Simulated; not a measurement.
# CuPdGe2Lu, r2SCAN with spin-orbit coupling: a self-consistent calculation at fixed positions

Program: an electronic-structure code (development build), plane waves with its own PAW datasets. The cell is a crystal's, with a point defect. It was generated, and needn't be a real material.

## Input

Lengths are in Å, energies in eV and positions fractional. Keys for the starting density, mixing and convergence are left out.

```yaml
crystal:
  lattice:
    - [-0.055185, 4.131829, -0.096072]
    - [4.210686, -0.055185, 0.038022]
    - [2.031955, 2.154036, -5.022188]
  atoms:
    - { symbol: Cu, position: [0.763349, 0.240685, 0.501062] }
    - { symbol: Pd, position: [0.251317, 0.753055, 0.489632] }
    - { symbol: Ge, position: [0.367955, 0.377437, 0.249395] }
    - { symbol: Ge, position: [0.61605, 0.626832, 0.749977] }
    - { symbol: Lu, position: [0.993924, 0.011457, 0.006305] }
kpoints:
  mp_grid: { grid: [5, 5, 4], shift: [0.5, 0.0, 0.0] }
magnetization:
  noncollinear: true
  spin_orbit: true
scf:
  occupations: { method: gaussian, width: 0.0765 }
hamiltonian:
  pseudopotentials: { kind: paw_fr }
  xc: r2scan
basis:
  ecutwfc: 500
```

## Result

- Free energy: -36930.0575 eV per cell, -7386.0115 eV per atom (its zero depends on the PAW datasets)
- Energy extrapolated to zero smearing: -36930.0563 eV per cell
- Valence electrons: 90
- k-points at the start of the run: 51
- Spin: spinor wavefunctions, with every site's spin moment under 0.01 μB

Electrons near each atom are the smooth valence density's integral over a sphere (radii in Å: Cu 1.40, Pd 1.40, Ge 1.40, Lu 1.40). The spheres may overlap, only waves up to 11 Å⁻¹ are summed, and the values aren't ionic charges.

| Atom | Electrons |
|---|---|
| Cu 1 | 18.81 |
| Pd 2 | 17.65 |
| Ge 3 | 13.38 |
| Ge 4 | 13.30 |
| Lu 5 | 22.74 |

Long-wave Fourier components of the smooth valence density, as its integral over the cell times exp(-iG·r), in electrons:

| h k l | d, Å | Re | Im |
|---|---|---|---|
| 0 0 1 | 4.989 | -11.1 | -1.73 |
| 0 1 0 | 3.902 | 5.00 | -3.46 |
| 1 0 1 | 3.878 | 1.71 | -3.10 |
| 0 1 1 | 3.854 | 3.54 | 0.31 |
| 1 0 0 | 3.753 | 4.94 | 2.27 |
| 1 -1 0 | 2.986 | 10.2 | 5.07 |
| 1 1 1 | 2.910 | 9.95 | -0.46 |
| 1 0 2 | 2.650 | 31.2 | 3.31 |
| 0 1 -1 | 2.632 | 26.6 | 2.58 |
| 1 -1 1 | 2.615 | 39.4 | -0.15 |
| 0 1 2 | 2.588 | 27.3 | -5.84 |
| 1 1 2 | 2.536 | 38.5 | -1.23 |
| 1 0 -1 | 2.533 | 27.2 | -1.58 |
| 1 -1 -1 | 2.512 | 38.2 | -0.07 |

This state isn't known to be the ground state.
